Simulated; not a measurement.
# LiTiO2, PBE with spin-orbit coupling: a self-consistent calculation at fixed positions

Program: an electronic-structure code (development build), plane waves with its own PAW datasets. The cell is a known structure type with other elements put in, at an estimated volume. It was generated, and needn't be a real material.

## Input

Lengths are in Å, energies in eV and positions fractional. Keys for the starting density, mixing and convergence are left out.

```yaml
crystal:
  lattice:
    - [1.44754, 2.507212, 0.0]
    - [-1.44754, 2.507212, 0.0]
    - [0.0, -1.671475, 4.817116]
  atoms:
    - { symbol: Li, position: [0.0, 0.0, 0.0] }
    - { symbol: Ti, position: [0.5, 0.5, 0.5], spin: 1, spin_axis: [0.5, 0.86603, 0.0] }
    - { symbol: O, position: [0.2397, 0.2397, 0.7191] }
    - { symbol: O, position: [0.7603, 0.7603, 0.2809] }
kpoints:
  mp_grid: { grid: [7, 7, 4], shift: [0.5, 0.5, 0.5] }
magnetization:
  noncollinear: true
  spin_orbit: true
scf:
  occupations: { method: fermi_dirac }
hamiltonian:
  pseudopotentials: { kind: paw_fr }
  xc: pbe
basis:
  ecutwfc: 420
```

## Result

- Free energy: -3844.4567 eV per cell, -961.1142 eV per atom (its zero depends on the PAW datasets)
- Energy extrapolated to zero smearing: -3844.4211 eV per cell
- Valence electrons: 27
- k-points at the start of the run: 98
- Spin: spinor wavefunctions
- Total spin moment of the cell: about (0.1, 0.2, 0.0) μB

Electrons near each atom are the smooth valence density's integral over a sphere (radii in Å: Li 1.40, Ti 1.40, O 0.95). The spheres may overlap, only waves up to 11 Å⁻¹ are summed, and the values aren't ionic charges. The spin moments are the program's own, under a smooth weight round each atom that overlaps its neighbours', so an atom can show some of a neighbour's spin and they needn't add up to the total.

| Atom | Electrons | Spin moment (x, y, z), μB |
|---|---|---|
| Li 1 | 3.28 | 0.00, 0.00, 0.00 |
| Ti 2 | 12.21 | 0.08, 0.14, 0.00 |
| O 3 | 5.82 | 0.02, 0.03, 0.00 |
| O 4 | 5.82 | 0.02, 0.03, 0.00 |

Long-wave Fourier components of the smooth valence density, as its integral over the cell times exp(-iG·r), in electrons:

| h k l | d, Å | Re | Im |
|---|---|---|---|
| 0 0 1 | 4.817 | -9.28 | 0.00 |
| 0 1 0 | 2.470 | -3.99 | 0.00 |
| 1 0 0 | 2.470 | -3.99 | 0.00 |
| 1 1 -1 | 2.470 | -3.99 | 0.00 |
| 0 0 2 | 2.409 | 0.63 | 0.00 |
| 0 1 -1 | 2.369 | 0.15 | 0.00 |
| 1 0 -1 | 2.369 | 0.15 | 0.00 |
| 1 1 0 | 2.369 | 0.15 | 0.00 |
| 0 1 1 | 2.060 | 12.7 | 0.00 |
| 1 0 1 | 2.060 | 12.7 | 0.00 |
| 1 1 -2 | 2.060 | 12.7 | 0.00 |
| 0 1 -2 | 1.894 | -1.26 | 0.00 |
| 1 0 -2 | 1.894 | -1.26 | 0.00 |
| 1 1 1 | 1.894 | -1.26 | 0.00 |

This state isn't known to be the ground state.
